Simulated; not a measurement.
# SnZn2As2S6, r2SCAN: a self-consistent calculation at fixed positions

Program: an electronic-structure code (development build), plane waves with its own PAW datasets. The cell is a known structure type with other elements put in, at an estimated volume. It was generated, and needn't be a real material.

## Input

Lengths are in Å, energies in eV and positions fractional. Keys for the starting density, mixing and convergence are left out.

```yaml
crystal:
  lattice:
    - [6.340934, 0.0, 0.0]
    - [-3.170467, 5.49141, 0.0]
    - [0.0, 0.0, 6.800367]
  atoms:
    - { symbol: Sn, position: [0.0, 0.0, 0.0] }
    - { symbol: Zn, position: [0.33333, 0.66667, 0.3823] }
    - { symbol: Zn, position: [0.66667, 0.33333, 0.6177] }
    - { symbol: As, position: [0.33333, 0.66667, 0.9266] }
    - { symbol: As, position: [0.66667, 0.33333, 0.0734] }
    - { symbol: S, position: [0.2051, 0.3346, 0.7684] }
    - { symbol: S, position: [0.6654, 0.8705, 0.7684] }
    - { symbol: S, position: [0.1295, 0.7949, 0.7684] }
    - { symbol: S, position: [0.7949, 0.6654, 0.2316] }
    - { symbol: S, position: [0.3346, 0.1295, 0.2316] }
    - { symbol: S, position: [0.8705, 0.2051, 0.2316] }
kpoints:
  mp_grid: { grid: [4, 4, 3], shift: [0.0, 0.0, 0.5] }
magnetization:
  spin_polarized: false
scf:
  occupations: { method: fermi_dirac }
  lower_state_search: "off"
hamiltonian:
  pseudopotentials: { kind: paw }
  xc: r2scan
total_charge: -2
basis:
  ecutwfc: 500
```

## Result

- Free energy: -27837.8553 eV per cell, -2530.7141 eV per atom (its zero depends on the PAW datasets)
- Energy extrapolated to zero smearing: -27837.8493 eV per cell
- Valence electrons: 106
- k-points at the start of the run: 10
- Spin: not polarised

Electrons near each atom are the smooth valence density's integral over a sphere (radii in Å: Sn 1.40, Zn 1.40, As 1.40, S 1.32). The spheres may overlap, only waves up to 11 Å⁻¹ are summed, and the values aren't ionic charges.

| Atom | Electrons |
|---|---|
| Sn 1 | 12.67 |
| Zn 2 | 11.00 |
| Zn 3 | 11.00 |
| As 4 | 14.72 |
| As 5 | 14.72 |
| S 6 | 5.60 |
| S 7 | 5.60 |
| S 8 | 5.60 |
| S 9 | 5.60 |
| S 10 | 5.60 |
| S 11 | 5.60 |

Long-wave Fourier components of the smooth valence density, as its integral over the cell times exp(-iG·r), in electrons:

| h k l | d, Å | Re | Im |
|---|---|---|---|
| 0 0 1 | 6.800 | 23.7 | 0.00 |
| 0 1 0 | 5.491 | -7.85 | 0.00 |
| 1 0 0 | 5.491 | -7.85 | 0.00 |
| 1 -1 0 | 5.491 | -7.85 | 0.00 |
| 0 1 1 | 4.272 | 3.22 | 0.00 |
| 0 1 -1 | 4.272 | 11.5 | 0.00 |
| 1 0 1 | 4.272 | 11.5 | 0.00 |
| 1 0 -1 | 4.272 | 3.22 | 0.00 |
| 1 -1 1 | 4.272 | 3.22 | 0.00 |
| 1 -1 -1 | 4.272 | 11.5 | 0.00 |
| 0 0 2 | 3.400 | 5.05 | 0.00 |
| 1 1 0 | 3.171 | 40.3 | 0.00 |
| 1 -2 0 | 3.171 | 40.3 | 0.00 |
| 2 -1 0 | 3.171 | 40.3 | 0.00 |

This state isn't known to be the ground state.
